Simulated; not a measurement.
# GeSnAl2Sr3, revPBE: a self-consistent calculation at fixed positions

Program: an electronic-structure code (development build), plane waves with its own PAW datasets. The cell is a crystal's, with a point defect. It was generated, and needn't be a real material.

## Input

Lengths are in Å, energies in eV and positions fractional. Keys for the starting density, mixing and convergence are left out.

```yaml
crystal:
  lattice:
    - [-0.020929, 0.021789, 4.864918]
    - [4.393388, -0.017539, -0.018901]
    - [2.16828, 9.722676, -2.39829]
  atoms:
    - { symbol: Ge, position: [0.349023, 0.591494, 0.726177] }
    - { symbol: Sn, position: [0.654382, 0.352636, 0.267506] }
    - { symbol: Al, position: [0.467704, 0.090694, 0.891482] }
    - { symbol: Al, position: [0.505833, 0.905581, 0.147471] }
    - { symbol: Sr, position: [0.979219, 0.440865, 0.001424] }
    - { symbol: Sr, position: [0.128321, 0.787701, 0.340458] }
    - { symbol: Sr, position: [0.828761, 0.18427, 0.653097] }
kpoints:
  mp_grid: { grid: [4, 4, 2], shift: [0.0, 0.5, 0.5] }
magnetization:
  spin_polarized: false
scf:
  occupations: { method: fermi_dirac }
  lower_state_search: "off"
hamiltonian:
  pseudopotentials: { kind: paw }
  xc: revpbe
basis:
  ecutwfc: 420
```

## Result

- Free energy: -22057.8960 eV per cell, -3151.1280 eV per atom (its zero depends on the PAW datasets)
- Energy extrapolated to zero smearing: -22057.8608 eV per cell
- Valence electrons: 64
- k-points at the start of the run: 16
- Spin: not polarised

Electrons near each atom are the smooth valence density's integral over a sphere (radii in Å: Ge 1.40, Sn 1.40, Al 1.40, Sr 1.40). The spheres may overlap, only waves up to 11 Å⁻¹ are summed, and the values aren't ionic charges.

| Atom | Electrons |
|---|---|
| Ge 1 | 12.88 |
| Sn 2 | 12.52 |
| Al 3 | 2.07 |
| Al 4 | 2.30 |
| Sr 5 | 8.06 |
| Sr 6 | 8.10 |
| Sr 7 | 8.02 |

Long-wave Fourier components of the smooth valence density, as its integral over the cell times exp(-iG·r), in electrons:

| h k l | d, Å | Re | Im |
|---|---|---|---|
| 0 0 1 | 9.742 | -0.80 | -0.55 |
| 0 0 2 | 4.871 | -21.0 | -1.42 |
| 1 0 0 | 4.730 | -1.38 | 1.15 |
| 1 0 -1 | 4.710 | -7.69 | 2.14 |
| 0 1 0 | 4.293 | -15.6 | -4.12 |
| 0 1 1 | 4.278 | -7.88 | -5.04 |
| 1 0 1 | 3.910 | 11.5 | -1.45 |
| 1 0 -2 | 3.877 | 10.3 | -0.34 |
| 0 1 -1 | 3.652 | -0.26 | 0.50 |
| 0 1 2 | 3.626 | 2.34 | -0.42 |
| 1 -1 -1 | 3.274 | 22.4 | -2.77 |
| 0 0 3 | 3.247 | 21.4 | -0.10 |
| 1 1 0 | 3.247 | 21.9 | 2.89 |
| 1 -1 0 | 3.115 | -13.5 | 2.70 |

This state isn't known to be the ground state.
